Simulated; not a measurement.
# BiBa2Sb2K2H2F4, LDA: a self-consistent calculation at fixed positions

Program: an electronic-structure code (development build), plane waves with its own PAW datasets. The cell is a stack of two films. It was generated, and needn't be a real material.

## Input

Lengths are in Å, energies in eV and positions fractional. Keys for the starting density, mixing and convergence are left out.

```yaml
crystal:
  lattice:
    - [5.174331, -0.023158, 0.037981]
    - [-2.342754, -5.433572, -0.012224]
    - [0.082305, -0.010187, 10.893118]
  atoms:
    - { symbol: Bi, position: [0.228915, 0.398666, 0.3051] }
    - { symbol: Ba, position: [0.531562, 0.052981, 0.47979] }
    - { symbol: Ba, position: [0.889228, 0.738939, 0.133729] }
    - { symbol: Sb, position: [0.612579, 0.189134, 0.121038] }
    - { symbol: Sb, position: [0.828848, 0.612672, 0.48032] }
    - { symbol: K, position: [0.628453, 0.434852, 0.696709] }
    - { symbol: K, position: [0.297966, 0.689621, 0.868287] }
    - { symbol: H, position: [0.82967, 0.24136, 0.885382] }
    - { symbol: H, position: [0.123845, 0.92646, 0.70147] }
    - { symbol: F, position: [0.005425, 0.301605, 0.926558] }
    - { symbol: F, position: [0.042486, 0.735079, 0.749761] }
    - { symbol: F, position: [0.623549, 0.135116, 0.835104] }
    - { symbol: F, position: [0.18876, 0.112003, 0.643976] }
kpoints:
  mp_grid: { grid: [4, 4, 2], shift: [0.0, 0.0, 0.0] }
magnetization:
  spin_polarized: false
scf:
  occupations: { method: fermi_dirac }
  lower_state_search: "off"
hamiltonian:
  pseudopotentials: { kind: paw }
  xc: lda
basis:
  ecutwfc: 420
```

## Result

- Free energy: -42520.3955 eV per cell, -3270.7997 eV per atom (its zero depends on the PAW datasets)
- Energy extrapolated to zero smearing: -42520.3189 eV per cell
- Valence electrons: 113
- k-points at the start of the run: 20
- Spin: not polarised

Electrons near each atom are the smooth valence density's integral over a sphere (radii in Å: Bi 1.40, Ba 1.40, Sb 1.40, K 1.40, H 0.66, F 0.96). The spheres may overlap, only waves up to 11 Å⁻¹ are summed, and the values aren't ionic charges.

| Atom | Electrons |
|---|---|
| Bi 1 | 12.75 |
| Ba 2 | 7.40 |
| Ba 3 | 7.40 |
| Sb 4 | 13.12 |
| Sb 5 | 13.24 |
| K 6 | 8.13 |
| K 7 | 8.20 |
| H 8 | 1.32 |
| H 9 | 0.80 |
| F 10 | 6.86 |
| F 11 | 6.82 |
| F 12 | 6.78 |
| F 13 | 6.73 |

Long-wave Fourier components of the smooth valence density, as its integral over the cell times exp(-iG·r), in electrons:

| h k l | d, Å | Re | Im |
|---|---|---|---|
| 0 0 1 | 10.892 | -2.86 | 4.07 |
| 0 0 2 | 5.446 | -4.65 | 0.80 |
| 0 1 0 | 5.444 | -10.5 | -11.7 |
| 0 1 1 | 4.873 | 0.07 | -3.14 |
| 0 1 -1 | 4.866 | 13.6 | -13.3 |
| 1 0 0 | 4.760 | 1.24 | 7.36 |
| 1 -1 0 | 4.582 | -13.0 | -18.5 |
| 1 0 1 | 4.385 | 0.20 | 3.94 |
| 1 0 -1 | 4.339 | -3.71 | -2.62 |
| 1 -1 1 | 4.242 | -7.41 | 8.31 |
| 1 -1 -1 | 4.205 | -26.0 | 19.6 |
| 0 1 2 | 3.854 | -0.55 | -7.60 |
| 0 1 -2 | 3.847 | 7.47 | 14.3 |
| 0 0 3 | 3.631 | -15.6 | -8.05 |

This state isn't known to be the ground state.
